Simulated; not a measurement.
# Fe2O6Bi2, r2SCAN +U: a self-consistent calculation at fixed positions

Program: an electronic-structure code (development build), plane waves with its own PAW datasets. The cell matches entry 1531017 of the Crystallography Open Database, at 1.028 times its volume per atom.

## Input

Lengths are in Å, energies in eV and positions fractional. Keys for the starting density, mixing and convergence are left out.

```yaml
crystal:
  lattice:
    - [7.97661096, 0.0, 0.0]
    - [0.02784346, 3.98820456, 0.0]
    - [0.02784346, 0.02765171, 3.98811374]
  atoms:
    - { symbol: Fe, position: [0.25, 0.5, 0.5], spin: 4.0 }
    - { symbol: Fe, position: [0.75, 0.5, 0.5], spin: -4.0 }
    - { symbol: O, position: [0.0, 0.5, 0.5] }
    - { symbol: O, position: [0.5, 0.5, 0.5] }
    - { symbol: O, position: [0.25, 0.0, 0.5] }
    - { symbol: O, position: [0.75, 0.0, 0.5] }
    - { symbol: O, position: [0.25, 0.5, 0.0] }
    - { symbol: O, position: [0.75, 0.5, 0.0] }
    - { symbol: Bi, position: [0.0, 0.0, 0.0] }
    - { symbol: Bi, position: [0.5, 0.0, 0.0] }
kpoints:
  mp_grid: { grid: [3, 5, 5], shift: [0.0, 0.0, 0.0] }
magnetization:
  spin_polarized: true
scf:
  occupations: { method: fermi_dirac }
hamiltonian:
  pseudopotentials: { kind: paw }
  xc: r2scan
  hubbard:
    projectors: all-electron-ortho-atomic
    sites: [{ species: Fe, l: d, u_eff: 1.7 }]
basis:
  ecutwfc: 500
```

## Result

- Free energy: -37200.4605 eV per cell, -3720.0461 eV per atom (its zero depends on the PAW datasets)
- Energy extrapolated to zero smearing: -37200.4501 eV per cell
- Valence electrons: 98
- k-points at the start of the run: 24
- Spin: collinear
- Total spin moment of the cell: about 0.0 μB

Electrons near each atom are the smooth valence density's integral over a sphere (radii in Å: Fe 1.40, O 0.95, Bi 1.40). The spheres may overlap, only waves up to 11 Å⁻¹ are summed, and the values aren't ionic charges. The spin moments are the program's own, from other spheres that don't overlap.

| Atom | Electrons | Spin moment, μB |
|---|---|---|
| Fe 1 | 15.92 | 3.96 |
| Fe 2 | 15.92 | -3.96 |
| O 3 | 5.67 | 0.00 |
| O 4 | 5.67 | 0.00 |
| O 5 | 5.67 | 0.18 |
| O 6 | 5.67 | -0.18 |
| O 7 | 5.67 | 0.18 |
| O 8 | 5.67 | -0.18 |
| Bi 9 | 12.28 | 0.00 |
| Bi 10 | 12.28 | 0.00 |

Long-wave Fourier components of the smooth valence density, as the integral over the cell of the density times exp(-iG·r), in electrons:

| h k l | d, Å | Re | Im |
|---|---|---|---|
| 2 0 0 | 3.988 | -16.1 | 0.00 |
| 0 0 1 | 3.988 | -16.1 | 0.00 |
| 0 1 0 | 3.988 | -16.1 | 0.00 |
| 0 1 1 | 2.830 | 27.5 | 0.00 |
| 2 0 1 | 2.830 | 27.4 | 0.00 |
| 2 1 0 | 2.830 | 27.4 | 0.00 |
| 2 0 -1 | 2.810 | 27.3 | 0.00 |
| 2 -1 0 | 2.810 | 27.3 | 0.00 |
| 0 1 -1 | 2.810 | 27.3 | 0.00 |
| 2 1 1 | 2.319 | 14.3 | 0.00 |
| 2 -1 -1 | 2.297 | 14.1 | 0.00 |
| 2 1 -1 | 2.297 | 14.1 | 0.00 |
| 2 -1 1 | 2.297 | 14.1 | 0.00 |
| 4 0 0 | 1.994 | 43.5 | 0.00 |

This state isn't known to be the ground state.
